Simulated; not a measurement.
# O6RhSr2Re, r2SCAN: a self-consistent calculation at fixed positions

Program: an electronic-structure code (development build), plane waves with its own PAW datasets. The cell is a known structure type with other elements put in, then strained and with its atoms displaced. It was generated, and needn't be a real material.

## Input

Lengths are in Å, energies in eV and positions fractional. Keys for the starting density, mixing and convergence are left out.

```yaml
crystal:
  lattice:
    - [-0.004768, 3.969439, 3.968858]
    - [3.951742, -0.039559, 4.003649]
    - [3.908171, 3.960659, 0.004012]
  atoms:
    - { symbol: O, position: [0.737575, 0.27265, 0.250461] }
    - { symbol: O, position: [0.251399, 0.755194, 0.255551] }
    - { symbol: O, position: [0.244539, 0.753779, 0.768404] }
    - { symbol: O, position: [0.741333, 0.229856, 0.774942] }
    - { symbol: O, position: [0.247892, 0.242458, 0.766645] }
    - { symbol: O, position: [0.756738, 0.752746, 0.237632] }
    - { symbol: Rh, position: [0.494071, 0.511951, 0.504544] }
    - { symbol: Sr, position: [0.238432, 0.239692, 0.263656] }
    - { symbol: Sr, position: [0.742135, 0.744117, 0.7568] }
    - { symbol: Re, position: [0.026736, 0.029734, 0.96609] }
kpoints:
  mp_grid: { grid: [4, 4, 4], shift: [0.0, 0.0, 0.5] }
magnetization:
  spin_polarized: false
scf:
  occupations: { method: fermi_dirac }
  lower_state_search: "off"
hamiltonian:
  pseudopotentials: { kind: paw }
  xc: r2scan
basis:
  ecutwfc: 500
```

## Result

- Free energy: -27821.9845 eV per cell, -2782.1985 eV per atom (its zero depends on the PAW datasets)
- Energy extrapolated to zero smearing: -27821.8569 eV per cell
- Valence electrons: 88
- k-points at the start of the run: 32
- Spin: not polarised

Electrons near each atom are the smooth valence density's integral over a sphere (radii in Å: O 0.95, Rh 1.40, Sr 1.40, Re 1.40). The spheres may overlap, only waves up to 11 Å⁻¹ are summed, and the values aren't ionic charges.

| Atom | Electrons |
|---|---|
| O 1 | 5.75 |
| O 2 | 5.75 |
| O 3 | 5.82 |
| O 4 | 5.77 |
| O 5 | 5.92 |
| O 6 | 5.70 |
| Rh 7 | 16.86 |
| Sr 8 | 8.02 |
| Sr 9 | 8.02 |
| Re 10 | 14.68 |

Long-wave Fourier components of the smooth valence density, as its integral over the cell times exp(-iG·r), in electrons:

| h k l | d, Å | Re | Im |
|---|---|---|---|
| 0 1 0 | 4.626 | -1.86 | -0.83 |
| 1 0 0 | 4.572 | -2.74 | -2.22 |
| 1 1 1 | 4.565 | -3.28 | -0.59 |
| 0 0 1 | 4.558 | -0.78 | 2.43 |
| 1 0 1 | 3.985 | 20.9 | 1.04 |
| 1 1 0 | 3.984 | 20.4 | -4.97 |
| 0 1 1 | 3.932 | 20.9 | 0.09 |
| 0 1 -1 | 2.828 | 17.0 | -4.14 |
| 1 -1 0 | 2.816 | 17.5 | 0.10 |
| 1 2 1 | 2.812 | 16.9 | -1.42 |
| 2 1 1 | 2.807 | 17.0 | -1.70 |
| 1 0 -1 | 2.785 | 16.5 | -1.04 |
| 1 1 2 | 2.782 | 17.1 | 1.52 |
| 1 -1 1 | 2.415 | -3.88 | 0.76 |

This state isn't known to be the ground state.
